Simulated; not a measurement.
# Mg2Se2, r2SCANh: a self-consistent calculation at fixed positions

Program: an electronic-structure code (development build), plane waves with its own PAW datasets. The cell is strained, with displaced atoms. It was generated, and needn't be a real material.

## Input

Lengths are in Å, energies in eV and positions fractional. Keys for the starting density, mixing and convergence are left out.

```yaml
crystal:
  lattice:
    - [-2.721697, -0.070461, 2.757095]
    - [2.716281, 0.051675, 2.751679]
    - [0.122136, 5.414698, -0.018787]
  atoms:
    - { symbol: Mg, position: [0.052789, 0.9589, 0.995153] }
    - { symbol: Mg, position: [0.463781, 0.534981, 0.531285] }
    - { symbol: Se, position: [0.995218, 0.014869, 0.523622] }
    - { symbol: Se, position: [0.522811, 0.485879, 0.031919] }
kpoints:
  mp_grid: { grid: [3, 3, 2], shift: [0, 0, 0] }
magnetization:
  spin_polarized: false
scf:
  occupations: { method: fermi_dirac }
hamiltonian:
  pseudopotentials: { kind: paw }
  xc: r2scanh
basis:
  ecutwfc: 500
```

## Result

The hybrid ran on the mesh above. Its free energy and density were then corrected to a 5×5×4 mesh, by adding the change that an r2SCAN run showed between the two meshes.

- Free energy: -14814.0837 eV per cell, -3703.5209 eV per atom (its zero depends on the PAW datasets)
- Valence electrons: 52
- k-points at the start of the run: 10
- Spin: not polarised

Electrons near each atom are the smooth valence density's integral over a sphere (radii in Å: Mg 1.40, Se 1.40). The spheres may overlap, only waves up to 11 Å⁻¹ are summed, and the values aren't ionic charges.

| Atom | Electrons |
|---|---|
| Mg 1 | 8.89 |
| Mg 2 | 8.87 |
| Se 3 | 15.25 |
| Se 4 | 15.24 |

Long-wave Fourier components of the smooth valence density, as its integral over the cell times exp(-iG·r), in electrons:

| h k l | d, Å | Re | Im |
|---|---|---|---|
| 0 0 1 | 5.410 | 0.04 | 1.24 |
| 1 0 0 | 3.872 | -0.10 | -2.16 |
| 0 1 0 | 3.865 | -0.07 | 1.43 |
| 1 0 -1 | 3.205 | -9.37 | -2.30 |
| 0 1 1 | 3.186 | -8.92 | 3.18 |
| 0 1 -1 | 3.105 | -7.87 | -2.39 |
| 1 0 1 | 3.095 | -7.72 | 3.23 |
| 1 1 0 | 2.754 | 34.1 | -1.66 |
| 1 -1 0 | 2.717 | 31.7 | -1.92 |
| 0 0 2 | 2.705 | 32.0 | -9.09 |
| 1 -1 -1 | 2.473 | 0.43 | -10.5 |
| 1 1 -1 | 2.461 | 0.03 | -1.45 |
| 1 1 1 | 2.448 | 0.02 | 0.57 |
| 1 -1 1 | 2.385 | -1.61 | -8.53 |

This state isn't known to be the ground state.
